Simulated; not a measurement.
# Se3In2, a composed functional: a self-consistent calculation at fixed positions

Program: an electronic-structure code (development build), plane waves with its own PAW datasets. The cell is a slab in vacuum. It was generated, and needn't be a real material.

## Input

Lengths are in Å, energies in eV and positions fractional. Keys for the starting density, mixing and convergence are left out.

```yaml
crystal:
  lattice:
    - [10.051155, 0.0, 0.0]
    - [0.637974, -3.949715, 0.0]
    - [0.0, 0.0, 10.689781]
  atoms:
    - { symbol: Se, position: [0.165826, 0.174932, 0.289627] }
    - { symbol: Se, position: [0.793277, 0.358695, 0.035495] }
    - { symbol: In, position: [0.63867, 0.435127, 0.235814] }
    - { symbol: In, position: [0.325128, 0.103488, 0.091065] }
    - { symbol: Se, position: [0.975928, 0.747296, 0.162935] }
kpoints:
  mp_grid: { grid: [2, 5, 1], shift: [0.0, 0.0, 0.0] }
magnetization:
  spin_polarized: false
scf:
  occupations: { method: fermi_dirac, width: 0.0102 }
  lower_state_search: "off"
hamiltonian:
  pseudopotentials: { kind: paw }
  xc: { exchange: { slater: 0.54, rpw86: 0.46 }, correlation: lyp }
basis:
  ecutwfc: 420
```

## Result

- Free energy: -27271.0290 eV per cell, -5454.2058 eV per atom (its zero depends on the PAW datasets)
- Energy extrapolated to zero smearing: -27271.0290 eV per cell
- Valence electrons: 74
- k-points at the start of the run: 6
- Spin: not polarised

Electrons near each atom are the smooth valence density's integral over a sphere (radii in Å: Se 1.40, In 1.40). The spheres may overlap, only waves up to 11 Å⁻¹ are summed, and the values aren't ionic charges.

| Atom | Electrons |
|---|---|
| Se 1 | 14.72 |
| Se 2 | 14.72 |
| In 3 | 11.30 |
| In 4 | 11.30 |
| Se 5 | 14.49 |

Long-wave Fourier components of the smooth valence density, as its integral over the cell times exp(-iG·r), in electrons:

| h k l | d, Å | Re | Im |
|---|---|---|---|
| 0 0 1 | 10.690 | 30.6 | -50.3 |
| 1 0 0 | 9.922 | 13.8 | 2.33 |
| 1 0 1 | 7.272 | 0.41 | 0.07 |
| 1 0 -1 | 7.272 | 8.75 | 20.9 |
| 0 0 2 | 5.345 | -12.0 | -23.0 |
| 2 0 0 | 4.961 | -13.0 | -2.56 |
| 1 0 2 | 4.706 | 1.85 | 4.95 |
| 1 0 -2 | 4.706 | -10.5 | 14.5 |
| 2 0 1 | 4.500 | -19.5 | 20.2 |
| 2 0 -1 | 4.500 | 3.77 | 14.5 |
| 0 1 0 | 3.950 | -3.56 | -17.6 |
| 1 1 0 | 3.889 | -1.67 | -16.4 |
| 0 1 1 | 3.705 | -12.4 | -4.25 |
| 0 1 -1 | 3.705 | 4.89 | -5.84 |

This state isn't known to be the ground state.
